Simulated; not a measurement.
# Co2MoB4, PBE +U: a self-consistent calculation at fixed positions

Program: an electronic-structure code (development build), plane waves with its own PAW datasets. The cell is strained, with displaced atoms. It was generated, and needn't be a real material.

## Input

Lengths are in Å, energies in eV and positions fractional. Keys for the starting density, mixing and convergence are left out.

```yaml
crystal:
  lattice:
    - [-0.028606, -0.004396, 2.985277]
    - [2.980743, 0.011643, -0.029184]
    - [1.528442, 6.101832, -1.516385]
  atoms:
    - { symbol: Co, position: [0.182219, 0.846178, 0.353486], spin: 3.0 }
    - { symbol: Co, position: [0.805736, 0.181263, 0.618125], spin: 3.0 }
    - { symbol: Mo, position: [0.513731, 0.967408, 0.014819], spin: 2.0 }
    - { symbol: B, position: [0.37354, 0.61748, 0.760982] }
    - { symbol: B, position: [0.57379, 0.347862, 0.237841] }
    - { symbol: B, position: [0.987869, 0.562923, 0.890322] }
    - { symbol: B, position: [0.046699, 0.440245, 0.121176] }
kpoints:
  mp_grid: { grid: [6, 6, 3], shift: [0.0, 0.0, 0.0] }
magnetization:
  spin_polarized: true
scf:
  occupations: { method: cold, width: 0.0194 }
hamiltonian:
  pseudopotentials: { kind: paw }
  xc: pbe
  hubbard:
    projectors: atomic
    sites:
      - { species: Co, l: d, u: 5.09, j: 0.47 }
      - { species: Mo, l: d, u: 1.59, j: 0.53 }
basis:
  ecutwfc: 420
```

## Result

- Free energy: -15822.9624 eV per cell, -2260.4232 eV per atom (its zero depends on the PAW datasets)
- Energy extrapolated to zero smearing: -15822.9624 eV per cell
- Valence electrons: 60
- k-points at the start of the run: 56
- Spin: collinear
- Total spin moment of the cell: about 2.7 μB

Electrons near each atom are the smooth valence density's integral over a sphere (radii in Å: Co 1.39, Mo 1.40, B 1.15). The spheres may overlap, only waves up to 11 Å⁻¹ are summed, and the values aren't ionic charges. The spin moments are the program's own, from other spheres that don't overlap.

| Atom | Electrons | Spin moment, μB |
|---|---|---|
| Co 1 | 17.55 | 0.88 |
| Co 2 | 16.97 | 1.74 |
| Mo 3 | 14.21 | -0.05 |
| B 4 | 3.55 | 0.01 |
| B 5 | 3.92 | 0.00 |
| B 6 | 4.29 | 0.01 |
| B 7 | 4.51 | 0.01 |

Long-wave Fourier components of the smooth valence density, as its integral over the cell times exp(-iG·r), in electrons:

| h k l | d, Å | Re | Im |
|---|---|---|---|
| 0 0 1 | 6.094 | -5.02 | -3.19 |
| 0 0 2 | 3.047 | 2.94 | -1.84 |
| 1 0 -1 | 2.901 | 3.80 | -1.04 |
| 0 1 1 | 2.900 | 10.3 | 0.71 |
| 1 0 0 | 2.897 | 2.49 | 0.20 |
| 0 1 0 | 2.890 | 15.2 | 0.36 |
| 0 1 2 | 2.412 | -14.2 | -1.49 |
| 1 0 -2 | 2.409 | -25.0 | 2.56 |
| 1 0 1 | 2.402 | -24.3 | -1.57 |
| 0 1 -1 | 2.394 | -15.2 | 5.65 |
| 1 -1 -1 | 2.130 | 15.2 | 1.93 |
| 1 1 0 | 2.089 | 14.8 | -0.97 |
| 0 0 3 | 2.031 | 18.2 | 2.96 |
| 1 -1 -2 | 2.015 | -19.2 | 1.30 |

This state isn't known to be the ground state.
